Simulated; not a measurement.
# Si6N8, r2SCAN: a self-consistent calculation at fixed positions

Program: an electronic-structure code (development build), plane waves with its own PAW datasets. The cell is strained, with displaced atoms. It was generated, and needn't be a real material.

## Input

Lengths are in Å, energies in eV and positions fractional. Keys for the starting density, mixing and convergence are left out.

```yaml
crystal:
  lattice:
    - [7.648952, -0.086285, 0.057287]
    - [-3.899201, 6.660151, -0.036741]
    - [0.021899, -0.003574, 2.936389]
  atoms:
    - { symbol: Si, position: [0.774969, 0.182464, 0.256998] }
    - { symbol: Si, position: [0.59605, 0.776406, 0.738305] }
    - { symbol: Si, position: [0.829785, 0.598496, 0.252332] }
    - { symbol: Si, position: [0.232588, 0.828678, 0.754811] }
    - { symbol: Si, position: [0.408984, 0.232913, 0.240046] }
    - { symbol: Si, position: [0.170651, 0.402171, 0.769524] }
    - { symbol: "N", position: [0.036458, 0.333458, 0.259106] }
    - { symbol: "N", position: [0.69402, 0.027516, 0.746225] }
    - { symbol: "N", position: [0.672112, 0.691958, 0.229502] }
    - { symbol: "N", position: [0.972484, 0.674967, 0.732279] }
    - { symbol: "N", position: [0.307399, 0.976315, 0.265624] }
    - { symbol: "N", position: [0.328399, 0.295302, 0.740773] }
    - { symbol: "N", position: [0.670322, 0.339886, 0.239626] }
    - { symbol: "N", position: [0.325603, 0.664218, 0.747721] }
kpoints:
  mp_grid: { grid: [3, 3, 6], shift: [0.0, 0.5, 0.5] }
magnetization:
  spin_polarized: false
scf:
  occupations: { method: gaussian, width: 0.0173 }
  lower_state_search: "off"
hamiltonian:
  pseudopotentials: { kind: paw }
  xc: r2scan
basis:
  ecutwfc: 500
```

## Result

- Free energy: -6930.1870 eV per cell, -495.0134 eV per atom (its zero depends on the PAW datasets)
- Energy extrapolated to zero smearing: -6930.1870 eV per cell
- Valence electrons: 64
- k-points at the start of the run: 27
- Spin: not polarised

Electrons near each atom are the smooth valence density's integral over a sphere (radii in Å: Si 1.40, N 1.02). The spheres may overlap, only waves up to 11 Å⁻¹ are summed, and the values aren't ionic charges.

| Atom | Electrons |
|---|---|
| Si 1 | 5.32 |
| Si 2 | 5.26 |
| Si 3 | 5.76 |
| Si 4 | 5.52 |
| Si 5 | 5.62 |
| Si 6 | 5.63 |
| N 7 | 5.43 |
| N 8 | 5.34 |
| N 9 | 5.29 |
| N 10 | 5.39 |
| N 11 | 5.36 |
| N 12 | 5.32 |
| N 13 | 5.38 |
| N 14 | 5.34 |

Long-wave Fourier components of the smooth valence density, as its integral over the cell times exp(-iG·r), in electrons:

| h k l | d, Å | Re | Im |
|---|---|---|---|
| 1 -1 0 | 6.686 | -4.49 | -0.61 |
| 0 1 0 | 6.616 | -4.52 | -0.11 |
| 1 0 0 | 6.557 | -4.21 | -0.27 |
| 1 -2 0 | 3.858 | -5.75 | 0.18 |
| 2 -1 0 | 3.823 | -4.61 | 0.58 |
| 1 1 0 | 3.784 | -6.06 | 0.03 |
| 2 -2 0 | 3.343 | -9.70 | -0.86 |
| 0 2 0 | 3.308 | -9.28 | -0.15 |
| 2 0 0 | 3.279 | -9.82 | -0.34 |
| 0 0 1 | 2.936 | -0.55 | 0.00 |
| 1 -1 1 | 2.703 | -5.20 | 0.04 |
| 1 0 1 | 2.692 | 5.22 | 0.87 |
| 0 1 -1 | 2.686 | 5.40 | -0.49 |
| 0 1 1 | 2.682 | -6.18 | 0.59 |

This state isn't known to be the ground state.
